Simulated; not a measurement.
# ZnTl4, PBE: a self-consistent calculation at fixed positions

Program: an electronic-structure code (development build), plane waves with its own PAW datasets. The cell is a known structure type with other elements put in, at an estimated volume. It was generated, and needn't be a real material.

## Input

Lengths are in Å, energies in eV and positions fractional. Keys for the starting density, mixing and convergence are left out.

```yaml
crystal:
  lattice:
    - [0.0, 4.796236, 0.0]
    - [4.796236, 0.0, 0.0]
    - [2.398118, 2.398118, -5.785809]
  atoms:
    - { symbol: Zn, position: [0.0, 0.0, 0.0] }
    - { symbol: Tl, position: [0.75, 0.25, 0.5] }
    - { symbol: Tl, position: [0.25, 0.75, 0.5] }
    - { symbol: Tl, position: [0.38299, 0.38299, 0.23402] }
    - { symbol: Tl, position: [0.61701, 0.61701, 0.76598] }
kpoints:
  mp_grid: { grid: [4, 4, 3], shift: [0.0, 0.0, 0.0] }
magnetization:
  spin_polarized: false
scf:
  occupations: { method: fermi_dirac }
  lower_state_search: "off"
hamiltonian:
  pseudopotentials: { kind: paw }
  xc: pbe
basis:
  ecutwfc: 420
```

## Result

- Free energy: -49092.7067 eV per cell, -9818.5413 eV per atom (its zero depends on the PAW datasets)
- Energy extrapolated to zero smearing: -49092.6663 eV per cell
- Valence electrons: 64
- k-points at the start of the run: 17
- Spin: not polarised

Electrons near each atom are the smooth valence density's integral over a sphere (radii in Å: Zn 1.40, Tl 1.40). The spheres may overlap, only waves up to 11 Å⁻¹ are summed, and the values aren't ionic charges.

| Atom | Electrons |
|---|---|
| Zn 1 | 10.87 |
| Tl 2 | 11.42 |
| Tl 3 | 11.42 |
| Tl 4 | 11.49 |
| Tl 5 | 11.49 |

Long-wave Fourier components of the smooth valence density, as its integral over the cell times exp(-iG·r), in electrons:

| h k l | d, Å | Re | Im |
|---|---|---|---|
| 0 0 1 | 5.786 | -8.55 | 0.00 |
| 0 1 0 | 4.431 | -4.06 | 0.00 |
| 0 1 1 | 4.431 | -4.05 | 0.00 |
| 1 0 0 | 4.431 | -4.06 | 0.00 |
| 1 0 1 | 4.431 | -4.05 | 0.00 |
| 1 1 1 | 3.392 | 8.92 | 0.00 |
| 1 -1 0 | 3.392 | 8.96 | 0.00 |
| 0 1 2 | 3.006 | 16.6 | 0.00 |
| 0 1 -1 | 3.006 | 16.6 | 0.00 |
| 1 0 2 | 3.006 | 16.6 | 0.00 |
| 1 0 -1 | 3.006 | 16.6 | 0.00 |
| 1 1 0 | 2.926 | 23.0 | 0.00 |
| 1 1 2 | 2.926 | 23.0 | 0.00 |
| 1 -1 1 | 2.926 | 23.0 | 0.00 |

This state isn't known to be the ground state.
